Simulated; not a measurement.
# Se2Na2Cu2, r2SCAN: a self-consistent calculation at fixed positions

Program: an electronic-structure code (development build), plane waves with its own PAW datasets. The cell is a crystal's, with a point defect. It was generated, and needn't be a real material. It carries a charge of +1 e.

## Input

Lengths are in Å, energies in eV and positions fractional. Keys for the starting density, mixing and convergence are left out.

```yaml
crystal:
  lattice:
    - [4.057248, 0.077965, -0.069172]
    - [0.077965, 4.212682, 0.035419]
    - [-0.115062, 0.058916, 6.651958]
  atoms:
    - { symbol: Se, position: [0.24673, 0.259537, 0.698758] }
    - { symbol: Na, position: [0.736938, 0.735993, 0.268243] }
    - { symbol: Na, position: [0.243156, 0.334228, 0.150846] }
    - { symbol: Se, position: [0.796491, 0.773668, 0.78273] }
    - { symbol: Cu, position: [0.795583, 0.237974, 0.452389], spin: 1.0 }
    - { symbol: Cu, position: [0.288612, 0.851292, 0.554661], spin: 1.0 }
kpoints:
  mp_grid: { grid: [5, 4, 3], shift: [0.0, 0.5, 0.5] }
magnetization:
  spin_polarized: true
scf:
  occupations: { method: fermi_dirac }
hamiltonian:
  pseudopotentials: { kind: paw }
  xc: r2scan
total_charge: 1
basis:
  ecutwfc: 500
```

## Result

- Free energy: -27202.3167 eV per cell, -4533.7194 eV per atom (its zero depends on the PAW datasets)
- Energy extrapolated to zero smearing: -27202.2633 eV per cell
- Valence electrons: 87
- k-points at the start of the run: 30
- Spin: collinear, with every site's spin moment under 0.01 μB

Electrons near each atom are the smooth valence density's integral over a sphere (radii in Å: Se 1.40, Na 1.40, Cu 1.40). The spheres may overlap, only waves up to 11 Å⁻¹ are summed, and the values aren't ionic charges.

| Atom | Electrons |
|---|---|
| Se 1 | 15.29 |
| Na 2 | 8.46 |
| Na 3 | 8.21 |
| Se 4 | 14.80 |
| Cu 5 | 18.40 |
| Cu 6 | 18.96 |

Long-wave Fourier components of the smooth valence density, as the integral over the cell of the density times exp(-iG·r), in electrons:

| h k l | d, Å | Re | Im |
|---|---|---|---|
| 0 0 1 | 6.648 | -31.6 | 14.0 |
| 0 1 0 | 4.210 | 7.76 | -2.43 |
| 1 0 0 | 4.053 | 4.34 | -0.57 |
| 0 1 1 | 3.586 | -18.5 | 12.2 |
| 0 1 -1 | 3.528 | -4.15 | -2.40 |
| 1 0 -1 | 3.516 | -10.7 | -0.21 |
| 1 0 1 | 3.408 | 11.0 | 2.39 |
| 0 0 2 | 3.324 | -4.40 | -8.13 |
| 1 1 0 | 2.977 | -9.57 | -7.23 |
| 1 -1 0 | 2.866 | 6.53 | 2.39 |
| 1 1 -1 | 2.730 | -22.0 | 24.4 |
| 1 1 1 | 2.704 | -22.9 | 6.70 |
| 1 -1 -1 | 2.668 | 18.8 | -6.30 |
| 0 1 2 | 2.632 | 6.19 | -8.90 |

This state isn't known to be the ground state.
